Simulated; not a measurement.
# Fe2Cr4S8Hg, a composed functional: a self-consistent calculation at fixed positions

Program: an electronic-structure code (development build), plane waves with its own PAW datasets. The cell is a crystal's, with a point defect. It was generated, and needn't be a real material.

## Input

Lengths are in Å, energies in eV and positions fractional. Keys for the starting density, mixing and convergence are left out.

```yaml
crystal:
  lattice:
    - [-0.004213, 5.069399, 5.067541]
    - [5.067711, 0.001505, 5.061824]
    - [5.073387, 5.069357, -0.004171]
  atoms:
    - { symbol: Fe, position: [0.005915, 0.002216, 0.016568] }
    - { symbol: Fe, position: [0.23558, 0.243848, 0.262802] }
    - { symbol: Cr, position: [0.634425, 0.619345, 0.589409] }
    - { symbol: Cr, position: [0.14177, 0.623092, 0.622572] }
    - { symbol: Cr, position: [0.674331, 0.596082, 0.116128] }
    - { symbol: Cr, position: [0.670136, 0.103214, 0.610787] }
    - { symbol: S, position: [0.424954, 0.366131, 0.378397] }
    - { symbol: S, position: [0.390991, 0.912358, 0.866361] }
    - { symbol: S, position: [0.341445, 0.363353, 0.886188] }
    - { symbol: S, position: [0.85073, 0.399872, 0.879545] }
    - { symbol: S, position: [0.874257, 0.334515, 0.382411] }
    - { symbol: S, position: [0.871477, 0.889805, 0.848736] }
    - { symbol: S, position: [0.370789, 0.881848, 0.381006] }
    - { symbol: S, position: [0.833469, 0.888319, 0.418305] }
    - { symbol: Hg, position: [0.111554, 0.598492, 0.256382] }
kpoints:
  mp_grid: { grid: [3, 3, 3], shift: [0.5, 0.0, 0.5] }
magnetization:
  spin_polarized: false
scf:
  occupations: { method: fermi_dirac }
  lower_state_search: "off"
hamiltonian:
  pseudopotentials: { kind: paw }
  xc: { exchange: { rpw86: 0.78, slater: 0.22 }, correlation: pbesol }
total_charge: -2
basis:
  ecutwfc: 420
```

## Result

- Free energy: -43526.2912 eV per cell, -2901.7527 eV per atom (its zero depends on the PAW datasets)
- Energy extrapolated to zero smearing: -43525.8924 eV per cell
- Valence electrons: 158
- k-points at the start of the run: 14
- Spin: not polarised

Electrons near each atom are the smooth valence density's integral over a sphere (radii in Å: Fe 1.40, Cr 1.40, S 1.32, Hg 1.40). The spheres may overlap, only waves up to 11 Å⁻¹ are summed, and the values aren't ionic charges.

| Atom | Electrons |
|---|---|
| Fe 1 | 15.90 |
| Fe 2 | 16.62 |
| Cr 3 | 13.23 |
| Cr 4 | 13.35 |
| Cr 5 | 13.46 |
| Cr 6 | 14.07 |
| S 7 | 5.61 |
| S 8 | 5.39 |
| S 9 | 5.41 |
| S 10 | 5.49 |
| S 11 | 5.74 |
| S 12 | 5.49 |
| S 13 | 5.52 |
| S 14 | 5.79 |
| Hg 15 | 19.22 |

Long-wave Fourier components of the smooth valence density, as its integral over the cell times exp(-iG·r), in electrons:

| h k l | d, Å | Re | Im |
|---|---|---|---|
| 1 0 0 | 5.857 | 15.0 | -2.58 |
| 0 0 1 | 5.857 | -8.59 | -16.6 |
| 1 1 1 | 5.851 | 5.40 | -1.92 |
| 0 1 0 | 5.849 | -14.9 | 9.74 |
| 0 1 1 | 5.073 | 4.59 | 12.1 |
| 1 0 1 | 5.069 | -7.29 | -14.8 |
| 1 1 0 | 5.067 | -3.99 | 13.5 |
| 1 0 -1 | 3.588 | 33.6 | 9.45 |
| 1 1 2 | 3.586 | 28.4 | -21.8 |
| 1 -1 0 | 3.585 | 10.3 | 1.03 |
| 2 1 1 | 3.584 | 36.6 | -9.91 |
| 0 1 -1 | 3.583 | 16.7 | -14.3 |
| 1 2 1 | 3.581 | 11.1 | 3.75 |
| 0 1 2 | 3.060 | 33.2 | 17.3 |

This state isn't known to be the ground state.
